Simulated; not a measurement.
# B3As2La2, r2SCAN: a self-consistent calculation at fixed positions

Program: an electronic-structure code (development build), plane waves with its own PAW datasets. The cell is a known structure type with other elements put in, at an estimated volume. It was generated, and needn't be a real material.

## Input

Lengths are in Å, energies in eV and positions fractional. Keys for the starting density, mixing and convergence are left out.

```yaml
crystal:
  lattice:
    - [3.869139, 0.0, 0.0]
    - [1.93457, -7.820661, 0.0]
    - [0.0, 0.0, -4.125945]
  atoms:
    - { symbol: B, position: [0.0, 0.0, 0.0] }
    - { symbol: As, position: [0.1048, 0.7904, 0.0] }
    - { symbol: As, position: [0.8952, 0.2096, 0.0] }
    - { symbol: B, position: [0.2175, 0.565, 0.0] }
    - { symbol: B, position: [0.7825, 0.435, 0.0] }
    - { symbol: La, position: [0.36452, 0.27096, 0.5] }
    - { symbol: La, position: [0.63548, 0.72904, 0.5] }
kpoints:
  mp_grid: { grid: [5, 3, 4], shift: [0.0, 0.0, 0.0] }
magnetization:
  spin_polarized: false
scf:
  occupations: { method: tetrahedron }
  lower_state_search: "off"
hamiltonian:
  pseudopotentials: { kind: paw }
  xc: r2scan
basis:
  ecutwfc: 500
```

## Result

- Free energy: -22724.8339 eV per cell, -3246.4048 eV per atom (its zero depends on the PAW datasets)
- Valence electrons: 61
- k-points at the start of the run: 24
- Spin: not polarised

Electrons near each atom are the smooth valence density's integral over a sphere (radii in Å: B 1.15, As 1.40, La 1.40). The spheres may overlap, only waves up to 11 Å⁻¹ are summed, and the values aren't ionic charges.

| Atom | Electrons |
|---|---|
| B 1 | 3.93 |
| As 2 | 15.35 |
| As 3 | 15.35 |
| B 4 | 2.92 |
| B 5 | 2.92 |
| La 6 | 8.33 |
| La 7 | 8.33 |

Long-wave Fourier components of the smooth valence density, as its integral over the cell times exp(-iG·r), in electrons:

| h k l | d, Å | Re | Im |
|---|---|---|---|
| 0 1 0 | 7.821 | 2.29 | 0.00 |
| 0 0 1 | 4.126 | 17.6 | 0.00 |
| 0 2 0 | 3.910 | -27.0 | 0.00 |
| 1 0 0 | 3.756 | 13.5 | 0.00 |
| 1 1 0 | 3.756 | 13.5 | 0.00 |
| 0 1 1 | 3.649 | 5.74 | 0.00 |
| 0 1 -1 | 3.649 | 5.74 | 0.00 |
| 1 2 0 | 3.107 | -1.22 | 0.00 |
| 1 -1 0 | 3.107 | -1.22 | 0.00 |
| 0 2 1 | 2.838 | -7.07 | 0.00 |
| 0 2 -1 | 2.838 | -7.07 | 0.00 |
| 1 0 1 | 2.777 | 21.4 | 0.00 |
| 1 0 -1 | 2.777 | 21.4 | 0.00 |
| 1 1 1 | 2.777 | 21.4 | 0.00 |

This state isn't known to be the ground state.
